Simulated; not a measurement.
# DyAgRb2F6, r2SCAN +U: a self-consistent calculation at fixed positions

Program: an electronic-structure code (development build), plane waves with its own PAW datasets. The cell is a known structure type with other elements put in, at an estimated volume. It was generated, and needn't be a real material.

## Input

Lengths are in Å, energies in eV and positions fractional. Keys for the starting density, mixing and convergence are left out.

```yaml
crystal:
  lattice:
    - [0.0, 4.54258045, 4.54258045]
    - [4.54258045, 0.0, 4.54258045]
    - [4.54258045, 4.54258045, 0.0]
  atoms:
    - { symbol: Dy, position: [0.0, 0.0, 0.0], spin: 5.0 }
    - { symbol: Ag, position: [0.5, 0.5, 0.5] }
    - { symbol: Rb, position: [0.25, 0.25, 0.25] }
    - { symbol: Rb, position: [0.75, 0.75, 0.75] }
    - { symbol: F, position: [0.756462161, 0.243537839, 0.243537839] }
    - { symbol: F, position: [0.243537839, 0.756462161, 0.756462161] }
    - { symbol: F, position: [0.243537839, 0.756462161, 0.243537839] }
    - { symbol: F, position: [0.756462161, 0.243537839, 0.756462161] }
    - { symbol: F, position: [0.243537839, 0.243537839, 0.756462161] }
    - { symbol: F, position: [0.756462161, 0.756462161, 0.243537839] }
kpoints:
  mp_grid: { grid: [4, 4, 4], shift: [0.0, 0.0, 0.0] }
magnetization:
  spin_polarized: true
scf:
  occupations: { method: gaussian, width: 0.017 }
hamiltonian:
  pseudopotentials: { kind: paw }
  xc: r2scan
  hubbard:
    projectors: all-electron-ortho-atomic
    sites: [{ species: Dy, l: f, u_eff: 3.1 }]
basis:
  ecutwfc: 500
```

## Result

- Free energy: -29650.3004 eV per cell, -2965.0300 eV per atom (its zero depends on the PAW datasets)
- Energy extrapolated to zero smearing: -29650.3004 eV per cell
- Valence electrons: 99
- k-points at the start of the run: 36 (the crystal's symmetry wasn't imposed)
- Spin: collinear
- Total spin moment of the cell: about 5.0 μB

Electrons near each atom are the smooth valence density's integral over a sphere (radii in Å: Dy 1.40, Ag 1.40, Rb 1.40, F 0.96). The spheres may overlap, only waves up to 11 Å⁻¹ are summed, and the values aren't ionic charges. The spin moments are the program's own, from other spheres that don't overlap.

| Atom | Electrons | Spin moment, μB |
|---|---|---|
| Dy 1 | 17.83 | 4.92 |
| Ag 2 | 17.94 | 0.00 |
| Rb 3 | 7.44 | 0.00 |
| Rb 4 | 7.44 | 0.00 |
| F 5 | 6.73 | 0.00 |
| F 6 | 6.73 | 0.00 |
| F 7 | 6.73 | 0.00 |
| F 8 | 6.73 | 0.00 |
| F 9 | 6.73 | 0.00 |
| F 10 | 6.73 | 0.00 |

Eigenvalues of the Hubbard occupation matrices (spin up; spin down):

- Dy 1 4f: 1.00 1.00 1.00 1.00 1.00 1.00 1.00; 0.01 0.01 0.01 0.02 0.02 1.00 1.00

Long-wave Fourier components of the smooth valence density, as its integral over the cell times exp(-iG·r), in electrons:

| h k l | d, Å | Re | Im |
|---|---|---|---|
| 0 0 1 | 5.245 | 1.60 | 0.00 |
| 0 1 0 | 5.245 | 1.60 | 0.00 |
| 1 0 0 | 5.245 | 1.60 | 0.00 |
| 1 1 1 | 5.245 | 1.60 | 0.00 |
| 0 1 1 | 4.543 | 32.0 | 0.00 |
| 1 0 1 | 4.543 | 32.0 | 0.00 |
| 1 1 0 | 4.543 | 32.0 | 0.00 |
| 1 2 1 | 3.212 | 24.1 | 0.00 |
| 2 1 1 | 3.212 | 24.0 | 0.00 |
| 0 1 -1 | 3.212 | 24.1 | 0.00 |
| 1 0 -1 | 3.212 | 24.0 | 0.00 |
| 1 1 2 | 3.212 | 24.0 | 0.00 |
| 1 -1 0 | 3.212 | 24.1 | 0.00 |
| 0 1 2 | 2.739 | -0.61 | 0.00 |

This state isn't known to be the ground state. An open f shell has many self-consistent states, and a run often ends in a higher one.
